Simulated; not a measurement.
# Cs2Sc2Pd2, PBE +U with spin-orbit coupling: a self-consistent calculation at fixed positions

Program: an electronic-structure code (development build), plane waves with its own PAW datasets. The cell is a known structure type with other elements put in, at an estimated volume. It was generated, and needn't be a real material.

## Input

Lengths are in Å, energies in eV and positions fractional. Keys for the starting density, mixing and convergence are left out.

```yaml
crystal:
  lattice:
    - [5.820523, 0.0, 0.0]
    - [0.0, 4.992099, 0.0]
    - [0.0, 0.0, 6.721106]
  atoms:
    - { symbol: Cs, position: [0.25, 0.5, 0.7107] }
    - { symbol: Cs, position: [0.75, 0.5, 0.2893] }
    - { symbol: Sc, position: [0.0, 0.0, 0.0] }
    - { symbol: Sc, position: [0.5, 0.0, 0.0] }
    - { symbol: Pd, position: [0.25, 0.0, 0.2907], spin: 1, spin_axis: [0.01635, 0.41006, -0.91191] }
    - { symbol: Pd, position: [0.75, 0.0, 0.7093], spin: 1, spin_axis: [0.01635, 0.41006, -0.91191] }
kpoints:
  mp_grid: { grid: [3, 4, 3], shift: [0.0, 0.5, 0.0] }
magnetization:
  noncollinear: true
  spin_orbit: true
scf:
  occupations: { method: gaussian, width: 0.1614 }
hamiltonian:
  pseudopotentials: { kind: paw_fr }
  xc: pbe
  hubbard:
    projectors: all-electron-ortho-atomic
    sites: [{ species: Pd, l: d, u_eff: 2.64 }]
basis:
  ecutwfc: 420
```

## Result

- Free energy: -29567.0663 eV per cell, -4927.8444 eV per atom (its zero depends on the PAW datasets)
- Energy extrapolated to zero smearing: -29567.0177 eV per cell
- Valence electrons: 76
- k-points at the start of the run: 18
- Spin: spinor wavefunctions
- Total spin moment of the cell: about (0.0, 0.6, 0.0) μB

Electrons near each atom are the smooth valence density's integral over a sphere (radii in Å: Cs 1.40, Sc 1.40, Pd 1.40). The spheres may overlap, only waves up to 11 Å⁻¹ are summed, and the values aren't ionic charges. The spin moments are the program's own, under a smooth weight round each atom that overlaps its neighbours', so an atom can show some of a neighbour's spin and they needn't add up to the total.

| Atom | Electrons | Spin moment (x, y, z), μB |
|---|---|---|
| Cs 1 | 6.70 | 0.00, 0.01, 0.00 |
| Cs 2 | 6.70 | 0.00, 0.01, 0.00 |
| Sc 3 | 9.78 | 0.00, 0.08, 0.00 |
| Sc 4 | 9.78 | 0.00, 0.08, 0.00 |
| Pd 5 | 17.34 | 0.00, 0.01, 0.00 |
| Pd 6 | 17.34 | 0.00, 0.01, 0.00 |

Eigenvalues of the Hubbard occupation matrices (spin and orbital together):

- Pd 5 4d: 0.92 0.92 0.94 0.94 0.95 0.95 0.96 0.96 0.97 0.97
- Pd 6 4d: 0.92 0.92 0.94 0.94 0.95 0.95 0.96 0.96 0.97 0.97

Long-wave Fourier components of the smooth valence density, as its integral over the cell times exp(-iG·r), in electrons:

| h k l | d, Å | Re | Im |
|---|---|---|---|
| 0 0 1 | 6.721 | 7.38 | 0.00 |
| 0 1 0 | 4.992 | 36.6 | 0.00 |
| 1 0 1 | 4.400 | -18.5 | 0.00 |
| 1 0 -1 | 4.400 | 18.5 | 0.00 |
| 0 1 1 | 4.008 | 10.9 | 0.00 |
| 0 1 -1 | 4.008 | 10.9 | 0.00 |
| 0 0 2 | 3.361 | -15.1 | 0.00 |
| 1 1 1 | 3.301 | -31.0 | 0.00 |
| 1 1 -1 | 3.301 | 31.0 | 0.00 |
| 1 -1 1 | 3.301 | -31.0 | 0.00 |
| 1 -1 -1 | 3.301 | 31.0 | 0.00 |
| 1 0 2 | 2.910 | 8.22 | 0.00 |
| 1 0 -2 | 2.910 | -8.22 | 0.00 |
| 2 0 0 | 2.910 | -16.6 | 0.00 |

This state isn't known to be the ground state.
